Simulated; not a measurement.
# Zn8F16, a composed functional: a self-consistent calculation at fixed positions

Program: an electronic-structure code (development build), plane waves with its own PAW datasets. The cell is strained, with displaced atoms. It was generated, and needn't be a real material.

## Input

Lengths are in Å, energies in eV and positions fractional. Keys for the starting density, mixing and convergence are left out.

```yaml
crystal:
  lattice:
    - [9.487548, -0.016305, -0.215677]
    - [-0.079993, 4.428342, 3.038743]
    - [-0.063688, -4.536719, 3.201427]
  atoms:
    - { symbol: Zn, position: [0.9841, 0.054474, 0.043994] }
    - { symbol: Zn, position: [0.967656, 0.500134, 0.515418] }
    - { symbol: Zn, position: [0.502997, 0.999094, 0.975893] }
    - { symbol: Zn, position: [0.518238, 0.469612, 0.435839] }
    - { symbol: Zn, position: [0.25239, 0.529623, 0.023619] }
    - { symbol: Zn, position: [0.230732, 0.026687, 0.495935] }
    - { symbol: Zn, position: [0.728617, 0.501387, 0.961218] }
    - { symbol: Zn, position: [0.740309, 0.002718, 0.517587] }
    - { symbol: F, position: [0.151237, 0.657739, 0.374763] }
    - { symbol: F, position: [0.161161, 0.166602, 0.829165] }
    - { symbol: F, position: [0.626795, 0.652096, 0.330513] }
    - { symbol: F, position: [0.636235, 0.153453, 0.840826] }
    - { symbol: F, position: [0.10392, 0.166363, 0.362458] }
    - { symbol: F, position: [0.066188, 0.622235, 0.868585] }
    - { symbol: F, position: [0.592205, 0.131398, 0.301785] }
    - { symbol: F, position: [0.585964, 0.670375, 0.816085] }
    - { symbol: F, position: [0.337269, 0.862693, 0.168555] }
    - { symbol: F, position: [0.33058, 0.350741, 0.63834] }
    - { symbol: F, position: [0.840054, 0.83106, 0.123281] }
    - { symbol: F, position: [0.853726, 0.309256, 0.646438] }
    - { symbol: F, position: [0.399432, 0.292475, 0.157845] }
    - { symbol: F, position: [0.383643, 0.845271, 0.650532] }
    - { symbol: F, position: [0.886596, 0.405, 0.187815] }
    - { symbol: F, position: [0.925907, 0.85081, 0.63134] }
kpoints:
  mp_grid: { grid: [2, 4, 4], shift: [0.0, 0.0, 0.5] }
magnetization:
  spin_polarized: false
scf:
  occupations: { method: fermi_dirac, width: 0.0354 }
  lower_state_search: "off"
hamiltonian:
  pseudopotentials: { kind: paw }
  xc: { exchange: { rpw86: 0.3, b88: 0.7 }, correlation: lyp }
basis:
  ecutwfc: 420
```

## Result

- Free energy: -39680.5353 eV per cell, -1653.3556 eV per atom (its zero depends on the PAW datasets)
- Energy extrapolated to zero smearing: -39680.5353 eV per cell
- Valence electrons: 208
- k-points at the start of the run: 16
- Spin: not polarised

Electrons near each atom are the smooth valence density's integral over a sphere (radii in Å: Zn 1.40, F 0.96). The spheres may overlap, only waves up to 11 Å⁻¹ are summed, and the values aren't ionic charges.

| Atom | Electrons |
|---|---|
| Zn 1 | 11.32 |
| Zn 2 | 12.37 |
| Zn 3 | 12.55 |
| Zn 4 | 12.70 |
| Zn 5 | 11.57 |
| Zn 6 | 12.72 |
| Zn 7 | 11.64 |
| Zn 8 | 11.58 |
| F 9 | 6.74 |
| F 10 | 6.75 |
| F 11 | 6.86 |
| F 12 | 6.81 |
| F 13 | 6.83 |
| F 14 | 6.72 |
| F 15 | 6.81 |
| F 16 | 6.77 |
| F 17 | 6.77 |
| F 18 | 6.74 |
| F 19 | 6.73 |
| F 20 | 6.82 |
| F 21 | 6.81 |
| F 22 | 6.72 |
| F 23 | 6.77 |
| F 24 | 6.76 |

Long-wave Fourier components of the smooth valence density, as its integral over the cell times exp(-iG·r), in electrons:

| h k l | d, Å | Re | Im |
|---|---|---|---|
| 1 0 0 | 9.480 | -1.14 | 1.86 |
| 0 0 1 | 5.204 | -2.96 | -3.34 |
| 0 1 0 | 5.033 | 0.75 | -5.40 |
| 2 0 0 | 4.740 | 1.76 | -2.52 |
| 1 0 -1 | 4.632 | -2.45 | -0.64 |
| 1 -1 0 | 4.520 | -1.96 | -2.92 |
| 1 0 1 | 4.495 | -8.33 | 4.96 |
| 0 1 -1 | 4.480 | -0.23 | 0.83 |
| 1 1 0 | 4.374 | -5.04 | -4.07 |
| 1 -1 1 | 4.058 | -7.30 | -1.62 |
| 1 1 -1 | 4.043 | -4.73 | 8.28 |
| 2 0 -1 | 3.568 | 0.75 | 4.07 |
| 2 -1 0 | 3.521 | -0.71 | -0.47 |
| 2 0 1 | 3.444 | 2.36 | -2.60 |

This state isn't known to be the ground state.
